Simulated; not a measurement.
# Dy2Rh2, PBE: a self-consistent calculation at fixed positions

Program: an electronic-structure code (development build), plane waves with its own PAW datasets. The cell matches entry 1524191 of the Crystallography Open Database, at 0.962 times its volume per atom.

## Input

Lengths are in Å, energies in eV and positions fractional. Keys for the starting density, mixing and convergence are left out.

```yaml
crystal:
  lattice:
    - [3.35043253, 3.35043253, 0.0]
    - [0.0, 3.35043253, 3.35043253]
    - [3.35043253, 0.0, 3.35043253]
  atoms:
    - { symbol: Dy, position: [0.0, 0.0, 0.0] }
    - { symbol: Dy, position: [0.5, 0.5, 0.5] }
    - { symbol: Rh, position: [0.25, 0.25, 0.25] }
    - { symbol: Rh, position: [0.75, 0.75, 0.75] }
kpoints:
  mp_grid: { grid: [5, 5, 5], shift: [0.0, 0.0, 0.0] }
magnetization:
  spin_polarized: true
scf:
  occupations: { method: fermi_dirac, width: 0.017 }
hamiltonian:
  pseudopotentials: { kind: paw }
  xc: pbe
basis:
  ecutwfc: 420
```

## Result

- Free energy: -34019.1986 eV per cell, -8504.7997 eV per atom (its zero depends on the PAW datasets)
- Energy extrapolated to zero smearing: -34019.1934 eV per cell
- Valence electrons: 74
- k-points at the start of the run: 63 (the crystal's symmetry wasn't imposed)
- Spin: collinear
- Total spin moment of the cell: about 9.7 μB

Electrons near each atom are the smooth valence density's integral over a sphere (radii in Å: Dy 1.40, Rh 1.40). The spheres may overlap, only waves up to 11 Å⁻¹ are summed, and the values aren't ionic charges. The spin moments are the program's own, from other spheres that don't overlap.

| Atom | Electrons | Spin moment, μB |
|---|---|---|
| Dy 1 | 18.03 | 4.76 |
| Dy 2 | 18.03 | 4.76 |
| Rh 3 | 16.32 | 0.01 |
| Rh 4 | 16.32 | 0.01 |

Long-wave Fourier components of the smooth valence density, as its integral over the cell times exp(-iG·r), in electrons:

| h k l | d, Å | Re | Im |
|---|---|---|---|
| 0 1 1 | 3.350 | 3.70 | 0.00 |
| 1 0 1 | 3.350 | 3.70 | 0.00 |
| 1 1 0 | 3.350 | 3.70 | 0.00 |
| 0 1 -1 | 2.369 | 37.4 | 0.00 |
| 1 0 -1 | 2.369 | 37.5 | 0.00 |
| 1 1 2 | 2.369 | 37.5 | 0.00 |
| 1 2 1 | 2.369 | 37.4 | 0.00 |
| 1 -1 0 | 2.369 | 37.4 | 0.00 |
| 2 1 1 | 2.369 | 37.5 | 0.00 |
| 0 0 2 | 1.934 | 3.93 | 0.00 |
| 0 2 0 | 1.934 | 3.94 | 0.00 |
| 2 0 0 | 1.934 | 3.93 | 0.00 |
| 2 2 2 | 1.934 | 3.93 | 0.00 |
| 0 2 2 | 1.675 | 22.9 | 0.00 |

This state isn't known to be the ground state. An open f shell has many self-consistent states, and a run often ends in a higher one.
